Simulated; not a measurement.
# V2F6K2, PBEsol +U: a self-consistent calculation at fixed positions

Program: an electronic-structure code (development build), plane waves with its own PAW datasets. The cell is a known structure type with other elements put in, at an estimated volume. It was generated, and needn't be a real material.

## Input

Lengths are in Å, energies in eV and positions fractional. Keys for the starting density, mixing and convergence are left out.

```yaml
crystal:
  lattice:
    - [4.29497374, 0.0, 0.0]
    - [0.0, 4.29497374, 0.0]
    - [0.0, 0.0, 8.58994747]
  atoms:
    - { symbol: V, position: [0.0, 0.0, 0.0], spin: 3.0 }
    - { symbol: V, position: [0.0, 0.0, 0.5], spin: -3.0 }
    - { symbol: F, position: [0.5, 0.0, 0.0] }
    - { symbol: F, position: [0.5, 0.0, 0.5] }
    - { symbol: F, position: [0.0, 0.5, 0.0] }
    - { symbol: F, position: [0.0, 0.5, 0.5] }
    - { symbol: F, position: [0.0, 0.0, 0.25] }
    - { symbol: F, position: [0.0, 0.0, 0.75] }
    - { symbol: K, position: [0.5, 0.5, 0.25] }
    - { symbol: K, position: [0.5, 0.5, 0.75] }
kpoints:
  mp_grid: { grid: [4, 4, 2], shift: [0.5, 0.5, 0.0] }
magnetization:
  spin_polarized: true
scf:
  occupations: { method: fermi_dirac }
hamiltonian:
  pseudopotentials: { kind: paw }
  xc: pbesol
  hubbard:
    projectors: all-electron-ortho-atomic
    sites: [{ species: V, l: d, u_eff: 1.79 }]
basis:
  ecutwfc: 420
```

## Result

- Free energy: -13612.9812 eV per cell, -1361.2981 eV per atom (its zero depends on the PAW datasets)
- Energy extrapolated to zero smearing: -13612.9812 eV per cell
- Valence electrons: 86
- k-points at the start of the run: 6
- Spin: collinear
- Total spin moment of the cell: about 0.0 μB

Electrons near each atom are the smooth valence density's integral over a sphere (radii in Å: V 1.40, F 0.96, K 1.40). The spheres may overlap, only waves up to 11 Å⁻¹ are summed, and the values aren't ionic charges. The spin moments are the program's own, from other spheres that don't overlap.

| Atom | Electrons | Spin moment, μB |
|---|---|---|
| V 1 | 11.99 | 2.29 |
| V 2 | 11.99 | -2.29 |
| F 3 | 6.69 | 0.02 |
| F 4 | 6.69 | -0.02 |
| F 5 | 6.69 | 0.02 |
| F 6 | 6.69 | -0.02 |
| F 7 | 6.69 | 0.00 |
| F 8 | 6.69 | 0.00 |
| K 9 | 7.79 | 0.00 |
| K 10 | 7.79 | 0.00 |

Long-wave Fourier components of the smooth valence density, as its integral over the cell times exp(-iG·r), in electrons:

| h k l | d, Å | Re | Im |
|---|---|---|---|
| 0 1 0 | 4.295 | 19.8 | 0.00 |
| 1 0 0 | 4.295 | 19.8 | 0.00 |
| 0 0 2 | 4.295 | 19.8 | 0.00 |
| 1 1 0 | 3.037 | 15.9 | 0.00 |
| 1 -1 0 | 3.037 | 15.9 | 0.00 |
| 0 1 2 | 3.037 | 15.9 | 0.00 |
| 0 1 -2 | 3.037 | 15.9 | 0.00 |
| 1 0 2 | 3.037 | 15.9 | 0.00 |
| 1 0 -2 | 3.037 | 15.9 | 0.00 |
| 1 1 2 | 2.480 | -22.9 | 0.00 |
| 1 1 -2 | 2.480 | -22.9 | 0.00 |
| 1 -1 2 | 2.480 | -22.9 | 0.00 |
| 1 -1 -2 | 2.480 | -22.9 | 0.00 |
| 0 2 0 | 2.147 | 45.0 | 0.00 |

This state isn't known to be the ground state.
